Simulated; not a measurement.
# Ag3Ca3As3, r2SCAN: a self-consistent calculation at fixed positions

Program: an electronic-structure code (development build), plane waves with its own PAW datasets. The cell is strained, with displaced atoms. It was generated, and needn't be a real material.

## Input

Lengths are in Å, energies in eV and positions fractional. Keys for the starting density, mixing and convergence are left out.

```yaml
crystal:
  lattice:
    - [7.313468, 9.1e-05, 0.018428]
    - [-3.656655, 6.213598, 0.064749]
    - [0.010923, 0.050621, 4.3379]
  atoms:
    - { symbol: Ag, position: [0.261997, 0.000826, 0.009072] }
    - { symbol: Ag, position: [0.737019, 0.750716, 0.057225] }
    - { symbol: Ag, position: [0.998691, 0.250864, 0.044603] }
    - { symbol: Ca, position: [0.567218, 0.981993, 0.476918] }
    - { symbol: Ca, position: [0.422978, 0.433686, 0.436676] }
    - { symbol: Ca, position: [0.017921, 0.612964, 0.462266] }
    - { symbol: As, position: [0.316177, 0.68138, 0.006644] }
    - { symbol: As, position: [0.701326, 0.362997, 0.045702] }
    - { symbol: As, position: [0.998894, 0.992375, 0.491538] }
kpoints:
  mp_grid: { grid: [3, 3, 4], shift: [0.5, 0.0, 0.5] }
magnetization:
  spin_polarized: false
scf:
  occupations: { method: gaussian, width: 0.1316 }
  lower_state_search: "off"
hamiltonian:
  pseudopotentials: { kind: paw }
  xc: r2scan
basis:
  ecutwfc: 500
```

## Result

- Free energy: -42877.5713 eV per cell, -4764.1746 eV per atom (its zero depends on the PAW datasets)
- Energy extrapolated to zero smearing: -42877.5713 eV per cell
- Valence electrons: 132
- k-points at the start of the run: 18
- Spin: not polarised

Electrons near each atom are the smooth valence density's integral over a sphere (radii in Å: Ag 1.40, Ca 1.40, As 1.40). The spheres may overlap, only waves up to 11 Å⁻¹ are summed, and the values aren't ionic charges.

| Atom | Electrons |
|---|---|
| Ag 1 | 18.11 |
| Ag 2 | 18.13 |
| Ag 3 | 18.08 |
| Ca 4 | 8.45 |
| Ca 5 | 8.45 |
| Ca 6 | 8.55 |
| As 7 | 14.28 |
| As 8 | 14.18 |
| As 9 | 14.13 |

Long-wave Fourier components of the smooth valence density, as the integral over the cell of the density times exp(-iG·r), in electrons:

| h k l | d, Å | Re | Im |
|---|---|---|---|
| 1 -1 0 | 6.303 | 7.22 | -0.33 |
| 1 0 0 | 6.302 | 11.7 | -0.62 |
| 0 1 0 | 6.212 | 10.4 | 5.60 |
| 0 0 1 | 4.337 | 35.8 | -20.9 |
| 2 -1 0 | 3.657 | 8.93 | 19.0 |
| 1 -2 0 | 3.604 | 9.97 | -12.2 |
| 1 1 0 | 3.604 | 11.2 | -21.4 |
| 1 0 1 | 3.600 | 3.00 | -1.34 |
| 0 1 1 | 3.596 | -5.86 | 2.07 |
| 1 -1 -1 | 3.586 | -8.59 | 4.15 |
| 1 -1 1 | 3.560 | -6.69 | -3.61 |
| 1 0 -1 | 3.546 | -8.71 | 1.29 |
| 0 1 -1 | 3.517 | -4.20 | -4.67 |
| 2 -2 0 | 3.151 | 1.87 | 2.96 |

This state isn't known to be the ground state.
